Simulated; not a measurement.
# P4, HSE06: a self-consistent calculation at fixed positions

Program: an electronic-structure code (development build), plane waves with its own PAW datasets. The cell matches entry 9008572 of the Crystallography Open Database, at 0.979 times its volume per atom.

## Input

Lengths are in Å, energies in eV and positions fractional. Keys for the starting density, mixing and convergence are left out.

```yaml
crystal:
  lattice:
    - [-1.64350507, 0.0, 5.21353573]
    - [0.0, -4.34957838, 0.0]
    - [1.64350507, 0.0, 5.21353573]
  atoms:
    - { symbol: P, position: [0.098, 0.91, 0.098] }
    - { symbol: P, position: [0.598, 0.59, 0.598] }
    - { symbol: P, position: [0.902, 0.09, 0.902] }
    - { symbol: P, position: [0.402, 0.41, 0.402] }
kpoints:
  mp_grid: { grid: [2, 2, 2], shift: [0, 0, 0] }
magnetization:
  spin_polarized: false
scf:
  occupations: { method: gaussian, width: 0.0237 }
hamiltonian:
  pseudopotentials: { kind: paw }
  xc: hse06
basis:
  ecutwfc: 420
```

## Result

The hybrid ran on the mesh above. Its free energy and density were then corrected to a 6×4×6 mesh, by adding the change that a PBE run showed between the two meshes.

- Free energy: -3024.3525 eV per cell, -756.0881 eV per atom (its zero depends on the PAW datasets)
- Valence electrons: 20
- k-points at the start of the run: 6
- Spin: not polarised

Electrons near each atom are the smooth valence density's integral over a sphere (radii in Å: P 1.39). The spheres may overlap, only waves up to 11 Å⁻¹ are summed, and the values aren't ionic charges.

| Atom | Electrons |
|---|---|
| P 1 | 4.94 |
| P 2 | 4.94 |
| P 3 | 4.94 |
| P 4 | 4.94 |

Long-wave Fourier components of the smooth valence density, as its integral over the cell times exp(-iG·r), in electrons:

| h k l | d, Å | Re | Im |
|---|---|---|---|
| 1 0 1 | 5.213 | 4.56 | 0.00 |
| 1 1 1 | 3.340 | 4.24 | 0.00 |
| 1 -1 1 | 3.340 | -4.24 | 0.00 |
| 2 0 2 | 2.607 | -3.65 | 0.00 |
| 0 1 1 | 2.543 | 3.26 | 0.00 |
| 0 1 -1 | 2.543 | 3.26 | 0.00 |
| 1 1 0 | 2.543 | 3.26 | 0.00 |
| 1 -1 0 | 2.543 | 3.26 | 0.00 |
| 2 1 2 | 2.236 | 1.15 | 0.00 |
| 2 -1 2 | 2.236 | -1.15 | 0.00 |
| 0 2 0 | 2.175 | 0.98 | 0.00 |
| 1 1 2 | 2.093 | -0.47 | 0.00 |
| 1 -1 2 | 2.093 | -0.47 | 0.00 |
| 2 1 1 | 2.093 | -0.47 | 0.00 |

This state isn't known to be the ground state.
